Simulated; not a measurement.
# LaO6Ba2Ir, PBE: a self-consistent calculation at fixed positions

Program: an electronic-structure code (development build), plane waves with its own PAW datasets. The cell is a known structure type with other elements put in, then strained and with its atoms displaced. It was generated, and needn't be a real material.

## Input

Lengths are in Å, energies in eV and positions fractional. Keys for the starting density, mixing and convergence are left out.

```yaml
crystal:
  lattice:
    - [2.951136, 3.009054, 4.272307]
    - [2.960178, -3.014823, 4.286966]
    - [5.972301, -0.005875, -0.008664]
  atoms:
    - { symbol: La, position: [0.513835, 0.512492, 0.984788] }
    - { symbol: O, position: [0.192562, 0.734069, 0.30376] }
    - { symbol: O, position: [0.789855, 0.241086, 0.711331] }
    - { symbol: O, position: [0.798454, 0.223835, 0.248379] }
    - { symbol: O, position: [0.179225, 0.747272, 0.779575] }
    - { symbol: Ba, position: [0.745833, 0.756007, 0.254642] }
    - { symbol: Ba, position: [0.258565, 0.245485, 0.739012] }
    - { symbol: Ir, position: [0.017138, 0.016622, 0.499895] }
    - { symbol: O, position: [0.251546, 0.211628, 0.29565] }
    - { symbol: O, position: [0.759021, 0.817266, 0.724144] }
kpoints:
  mp_grid: { grid: [4, 4, 4], shift: [0.5, 0.5, 0.5] }
magnetization:
  spin_polarized: false
scf:
  occupations: { method: cold, width: 0.2744 }
  lower_state_search: "off"
hamiltonian:
  pseudopotentials: { kind: paw }
  xc: pbe
basis:
  ecutwfc: 420
```

## Result

- Free energy: -33495.9579 eV per cell, -3349.5958 eV per atom (its zero depends on the PAW datasets)
- Energy extrapolated to zero smearing: -33495.9379 eV per cell
- Valence electrons: 84
- k-points at the start of the run: 32
- Spin: not polarised

Electrons near each atom are the smooth valence density's integral over a sphere (radii in Å: La 1.40, O 0.95, Ba 1.40, Ir 1.40). The spheres may overlap, only waves up to 11 Å⁻¹ are summed, and the values aren't ionic charges.

| Atom | Electrons |
|---|---|
| La 1 | 8.46 |
| O 2 | 5.64 |
| O 3 | 5.76 |
| O 4 | 5.66 |
| O 5 | 5.71 |
| Ba 6 | 7.37 |
| Ba 7 | 7.37 |
| Ir 8 | 16.94 |
| O 9 | 5.75 |
| O 10 | 5.69 |

Long-wave Fourier components of the smooth valence density, as its integral over the cell times exp(-iG·r), in electrons:

| h k l | d, Å | Re | Im |
|---|---|---|---|
| 0 1 0 | 4.933 | 10.7 | -1.03 |
| 1 0 0 | 4.922 | 13.2 | -0.33 |
| 0 0 1 | 4.919 | -11.3 | 0.85 |
| 1 1 1 | 4.880 | -8.53 | 2.32 |
| 1 1 0 | 4.284 | 17.5 | 0.72 |
| 0 1 1 | 4.246 | -18.3 | 3.23 |
| 1 0 1 | 4.236 | -18.4 | 2.07 |
| 0 1 -1 | 3.024 | -12.7 | 2.24 |
| 1 0 -1 | 3.022 | -12.3 | 1.85 |
| 1 -1 0 | 3.012 | 12.4 | 0.73 |
| 1 2 1 | 3.009 | -12.3 | 1.45 |
| 2 1 1 | 3.000 | -12.3 | 1.73 |
| 1 1 2 | 2.986 | 11.3 | -4.18 |
| 1 1 -1 | 2.585 | -1.99 | 0.66 |

This state isn't known to be the ground state.
